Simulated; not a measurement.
# Pr2Sc2O2Sb2, LDA: a self-consistent calculation at fixed positions

Program: an electronic-structure code (development build), plane waves with its own PAW datasets. The cell is a known structure type with other elements put in, then strained and with its atoms displaced. It was generated, and needn't be a real material.

## Input

Lengths are in Å, energies in eV and positions fractional. Keys for the starting density, mixing and convergence are left out.

```yaml
crystal:
  lattice:
    - [4.341994, -0.003369, 0.005256]
    - [-0.003369, 4.296855, 0.007809]
    - [0.011336, 0.016842, 9.274944]
  atoms:
    - { symbol: Pr, position: [0.231459, 0.242318, 0.145167] }
    - { symbol: Pr, position: [0.695457, 0.767205, 0.843157] }
    - { symbol: Sc, position: [0.65772, 0.22641, 0.486676] }
    - { symbol: Sc, position: [0.247162, 0.721254, 0.493679] }
    - { symbol: O, position: [0.742958, 0.268882, 0.004619] }
    - { symbol: O, position: [0.267477, 0.745511, 0.999293] }
    - { symbol: Sb, position: [0.236455, 0.264227, 0.67115] }
    - { symbol: Sb, position: [0.758303, 0.736984, 0.327362] }
kpoints:
  mp_grid: { grid: [4, 4, 2], shift: [0.5, 0.5, 0.0] }
magnetization:
  spin_polarized: false
scf:
  occupations: { method: cold, width: 0.0176 }
  lower_state_search: "off"
hamiltonian:
  pseudopotentials: { kind: paw }
  xc: lda
basis:
  ecutwfc: 420
```

## Result

- Free energy: -31469.7208 eV per cell, -3933.7151 eV per atom (its zero depends on the PAW datasets)
- Energy extrapolated to zero smearing: -31469.7186 eV per cell
- Valence electrons: 90
- k-points at the start of the run: 16
- Spin: not polarised

Electrons near each atom are the smooth valence density's integral over a sphere (radii in Å: Pr 1.40, Sc 1.40, O 0.95, Sb 1.40). The spheres may overlap, only waves up to 11 Å⁻¹ are summed, and the values aren't ionic charges.

| Atom | Electrons |
|---|---|
| Pr 1 | 10.27 |
| Pr 2 | 10.28 |
| Sc 3 | 9.99 |
| Sc 4 | 9.97 |
| O 5 | 5.50 |
| O 6 | 5.52 |
| Sb 7 | 13.49 |
| Sb 8 | 13.50 |

Long-wave Fourier components of the smooth valence density, as its integral over the cell times exp(-iG·r), in electrons:

| h k l | d, Å | Re | Im |
|---|---|---|---|
| 0 0 1 | 9.275 | -8.35 | -0.97 |
| 0 0 2 | 4.637 | 8.96 | 1.29 |
| 1 0 0 | 4.342 | -5.46 | -1.73 |
| 0 1 0 | 4.297 | -1.71 | -0.07 |
| 1 0 1 | 3.936 | 9.23 | -1.46 |
| 1 0 -1 | 3.929 | -5.72 | 2.94 |
| 0 1 1 | 3.904 | 7.20 | -0.03 |
| 0 1 -1 | 3.893 | -5.10 | -0.63 |
| 1 0 2 | 3.173 | -30.9 | -5.33 |
| 1 0 -2 | 3.166 | 22.2 | 1.33 |
| 0 1 2 | 3.158 | -26.8 | -0.37 |
| 0 1 -2 | 3.146 | 25.9 | -1.38 |
| 0 0 3 | 3.092 | 3.62 | -3.75 |
| 1 -1 0 | 3.057 | 7.58 | 1.51 |

This state isn't known to be the ground state.
